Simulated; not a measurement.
# Lu2Co4, a composed functional: a self-consistent calculation at fixed positions

Program: an electronic-structure code (development build), plane waves with its own PAW datasets. The cell is strained, with displaced atoms. It was generated, and needn't be a real material.

## Input

Lengths are in Å, energies in eV and positions fractional. Keys for the starting density, mixing and convergence are left out.

```yaml
crystal:
  lattice:
    - [-0.06524, 3.62757, 3.624144]
    - [3.589722, -0.031585, 3.59049]
    - [3.600116, 3.604309, -0.041978]
  atoms:
    - { symbol: Lu, position: [0.005517, 0.003503, 0.996572] }
    - { symbol: Lu, position: [0.238172, 0.256411, 0.258125] }
    - { symbol: Co, position: [0.631037, 0.610244, 0.635713] }
    - { symbol: Co, position: [0.117421, 0.623669, 0.628163] }
    - { symbol: Co, position: [0.63451, 0.62313, 0.115604] }
    - { symbol: Co, position: [0.626573, 0.124288, 0.616077] }
kpoints:
  mp_grid: { grid: [4, 4, 4], shift: [0.5, 0.0, 0.0] }
magnetization:
  spin_polarized: false
scf:
  occupations: { method: fermi_dirac }
  lower_state_search: "off"
hamiltonian:
  pseudopotentials: { kind: paw }
  xc: { exchange: slater, correlation: lyp }
basis:
  ecutwfc: 420
```

## Result

- Free energy: -48935.2400 eV per cell, -8155.8733 eV per atom (its zero depends on the PAW datasets)
- Energy extrapolated to zero smearing: -48935.0749 eV per cell
- Valence electrons: 118
- k-points at the start of the run: 32
- Spin: not polarised

Electrons near each atom are the smooth valence density's integral over a sphere (radii in Å: Lu 1.40, Co 1.39). The spheres may overlap, only waves up to 11 Å⁻¹ are summed, and the values aren't ionic charges.

| Atom | Electrons |
|---|---|
| Lu 1 | 23.02 |
| Lu 2 | 23.01 |
| Co 3 | 16.69 |
| Co 4 | 16.69 |
| Co 5 | 16.68 |
| Co 6 | 16.68 |

Long-wave Fourier components of the smooth valence density, as the integral over the cell of the density times exp(-iG·r), in electrons:

| h k l | d, Å | Re | Im |
|---|---|---|---|
| 1 0 0 | 4.237 | 2.84 | 1.20 |
| 0 0 1 | 4.202 | -0.36 | 1.63 |
| 0 1 0 | 4.185 | -2.16 | -1.31 |
| 1 1 1 | 4.137 | 1.18 | -2.11 |
| 1 0 1 | 3.631 | -1.18 | -0.60 |
| 1 1 0 | 3.628 | -0.62 | -1.71 |
| 0 1 1 | 3.627 | -1.53 | 1.67 |
| 1 0 -1 | 2.592 | 31.1 | 1.25 |
| 1 -1 0 | 2.586 | 30.9 | -1.04 |
| 0 1 -1 | 2.570 | 30.9 | 2.79 |
| 2 1 1 | 2.563 | 30.9 | -0.67 |
| 1 1 2 | 2.547 | 30.7 | 0.26 |
| 1 2 1 | 2.538 | 30.7 | -2.54 |
| 1 -1 -1 | 2.208 | 26.6 | 27.1 |

This state isn't known to be the ground state. Spin polarisation was switched off, and a magnetic state may lie much lower.
